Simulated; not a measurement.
# Mn4Ge4Br4, PBE: a self-consistent calculation at fixed positions

Program: an electronic-structure code (development build), plane waves with its own PAW datasets. The cell is a known structure type with other elements put in, then strained and with its atoms displaced. It was generated, and needn't be a real material.

## Input

Lengths are in Å, energies in eV and positions fractional. Keys for the starting density, mixing and convergence are left out.

```yaml
crystal:
  lattice:
    - [7.486809, -0.00489, 0.003107]
    - [-0.002856, 4.371834, 0.001354]
    - [0.003594, 0.002683, 8.641408]
  atoms:
    - { symbol: Mn, position: [0.110215, 0.319148, 0.019108] }
    - { symbol: Mn, position: [0.395826, 0.683232, 0.562436] }
    - { symbol: Mn, position: [0.650485, 0.313677, 0.447363] }
    - { symbol: Mn, position: [0.852695, 0.777375, 0.904701] }
    - { symbol: Ge, position: [0.24495, 0.256104, 0.399951] }
    - { symbol: Ge, position: [0.206828, 0.726435, 0.877265] }
    - { symbol: Ge, position: [0.718292, 0.167769, 0.118473] }
    - { symbol: Ge, position: [0.710395, 0.79206, 0.619075] }
    - { symbol: Br, position: [0.031763, 0.158275, 0.704088] }
    - { symbol: Br, position: [0.519909, 0.770318, 0.137087] }
    - { symbol: Br, position: [0.503365, 0.278142, 0.83888] }
    - { symbol: Br, position: [0.940309, 0.726942, 0.311465] }
kpoints:
  mp_grid: { grid: [3, 4, 2], shift: [0.5, 0.0, 0.0] }
magnetization:
  spin_polarized: false
scf:
  occupations: { method: fermi_dirac }
  lower_state_search: "off"
hamiltonian:
  pseudopotentials: { kind: paw }
  xc: pbe
basis:
  ecutwfc: 420
```

## Result

- Free energy: -43895.6263 eV per cell, -3657.9689 eV per atom (its zero depends on the PAW datasets)
- Energy extrapolated to zero smearing: -43895.1613 eV per cell
- Valence electrons: 144
- k-points at the start of the run: 14
- Spin: not polarised

Electrons near each atom are the smooth valence density's integral over a sphere (radii in Å: Mn 1.40, Ge 1.40, Br 1.40). The spheres may overlap, only waves up to 11 Å⁻¹ are summed, and the values aren't ionic charges.

| Atom | Electrons |
|---|---|
| Mn 1 | 14.08 |
| Mn 2 | 14.11 |
| Mn 3 | 13.98 |
| Mn 4 | 14.04 |
| Ge 5 | 12.48 |
| Ge 6 | 12.82 |
| Ge 7 | 12.75 |
| Ge 8 | 12.76 |
| Br 9 | 6.02 |
| Br 10 | 6.14 |
| Br 11 | 5.97 |
| Br 12 | 5.95 |

Long-wave Fourier components of the smooth valence density, as its integral over the cell times exp(-iG·r), in electrons:

| h k l | d, Å | Re | Im |
|---|---|---|---|
| 0 0 1 | 8.641 | 1.32 | 9.40 |
| 1 0 0 | 7.487 | -2.50 | 6.78 |
| 1 0 1 | 5.661 | 30.6 | 2.50 |
| 1 0 -1 | 5.656 | 22.8 | -4.07 |
| 0 1 0 | 4.372 | -4.94 | 2.74 |
| 0 0 2 | 4.321 | 30.8 | 7.34 |
| 0 1 1 | 3.902 | -23.2 | 1.56 |
| 0 1 -1 | 3.900 | 35.6 | 0.68 |
| 1 -1 0 | 3.777 | 8.04 | 14.4 |
| 1 1 0 | 3.773 | -1.15 | 12.2 |
| 1 0 2 | 3.744 | 15.0 | 11.6 |
| 2 0 0 | 3.743 | -26.5 | -15.5 |
| 1 0 -2 | 3.741 | -23.7 | -19.4 |
| 1 -1 -1 | 3.461 | -8.44 | -4.10 |

This state isn't known to be the ground state.
